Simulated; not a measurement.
# Ca4Au4Bi4, PBE: a self-consistent calculation at fixed positions

Program: an electronic-structure code (development build), plane waves with its own PAW datasets. The cell is strained, with displaced atoms. It was generated, and needn't be a real material.

## Input

Lengths are in Å, energies in eV and positions fractional. Keys for the starting density, mixing and convergence are left out.

```yaml
crystal:
  lattice:
    - [-3.321434, 0.000878, 3.333999]
    - [3.333132, -6.718813, 3.343941]
    - [3.352246, 6.739682, 3.366566]
  atoms:
    - { symbol: Ca, position: [0.024005, 0.996919, 0.013342] }
    - { symbol: Ca, position: [0.041004, 0.502458, 0.503432] }
    - { symbol: Ca, position: [0.49741, 0.003541, 0.483094] }
    - { symbol: Ca, position: [0.503634, 0.507555, 0.97919] }
    - { symbol: Au, position: [0.989309, 0.136744, 0.386104] }
    - { symbol: Au, position: [0.006411, 0.633158, 0.893858] }
    - { symbol: Au, position: [0.500968, 0.11691, 0.866521] }
    - { symbol: Au, position: [0.52968, 0.610253, 0.374407] }
    - { symbol: Bi, position: [0.005397, 0.246867, 0.737665] }
    - { symbol: Bi, position: [0.000871, 0.758546, 0.236872] }
    - { symbol: Bi, position: [0.520648, 0.252597, 0.2271] }
    - { symbol: Bi, position: [0.488094, 0.749739, 0.764907] }
kpoints:
  mp_grid: { grid: [4, 3, 3], shift: [0.5, 0.0, 0.5] }
magnetization:
  spin_polarized: false
scf:
  occupations: { method: fermi_dirac }
  lower_state_search: "off"
hamiltonian:
  pseudopotentials: { kind: paw }
  xc: pbe
basis:
  ecutwfc: 420
```

## Result

- Free energy: -109458.0792 eV per cell, -9121.5066 eV per atom (its zero depends on the PAW datasets)
- Energy extrapolated to zero smearing: -109458.0648 eV per cell
- Valence electrons: 176
- k-points at the start of the run: 18
- Spin: not polarised

Electrons near each atom are the smooth valence density's integral over a sphere (radii in Å: Ca 1.40, Au 1.40, Bi 1.40). The spheres may overlap, only waves up to 11 Å⁻¹ are summed, and the values aren't ionic charges.

| Atom | Electrons |
|---|---|
| Ca 1 | 8.62 |
| Ca 2 | 8.58 |
| Ca 3 | 8.57 |
| Ca 4 | 8.63 |
| Au 5 | 18.04 |
| Au 6 | 18.10 |
| Au 7 | 17.98 |
| Au 8 | 17.95 |
| Bi 9 | 12.98 |
| Bi 10 | 13.01 |
| Bi 11 | 12.99 |
| Bi 12 | 12.99 |

Long-wave Fourier components of the smooth valence density, as the integral over the cell of the density times exp(-iG·r), in electrons:

| h k l | d, Å | Re | Im |
|---|---|---|---|
| 0 0 1 | 7.762 | 3.10 | -0.34 |
| 0 1 0 | 7.730 | -0.03 | -0.29 |
| 0 1 -1 | 6.729 | 0.48 | 5.25 |
| 0 1 1 | 4.736 | 0.36 | 6.94 |
| 1 0 0 | 4.706 | 0.00 | 0.54 |
| 0 1 -2 | 4.061 | 1.33 | 3.96 |
| 0 2 -1 | 4.048 | -5.05 | 0.90 |
| 1 0 1 | 4.030 | 3.70 | -3.80 |
| 1 1 0 | 4.025 | 2.40 | -0.16 |
| 1 0 -1 | 4.018 | -6.48 | 0.07 |
| 1 -1 0 | 4.015 | -0.30 | -0.94 |
| 0 0 2 | 3.881 | -8.85 | 53.5 |
| 0 2 0 | 3.865 | -12.3 | -55.8 |
| 1 -1 1 | 3.857 | -17.7 | -58.7 |

This state isn't known to be the ground state.
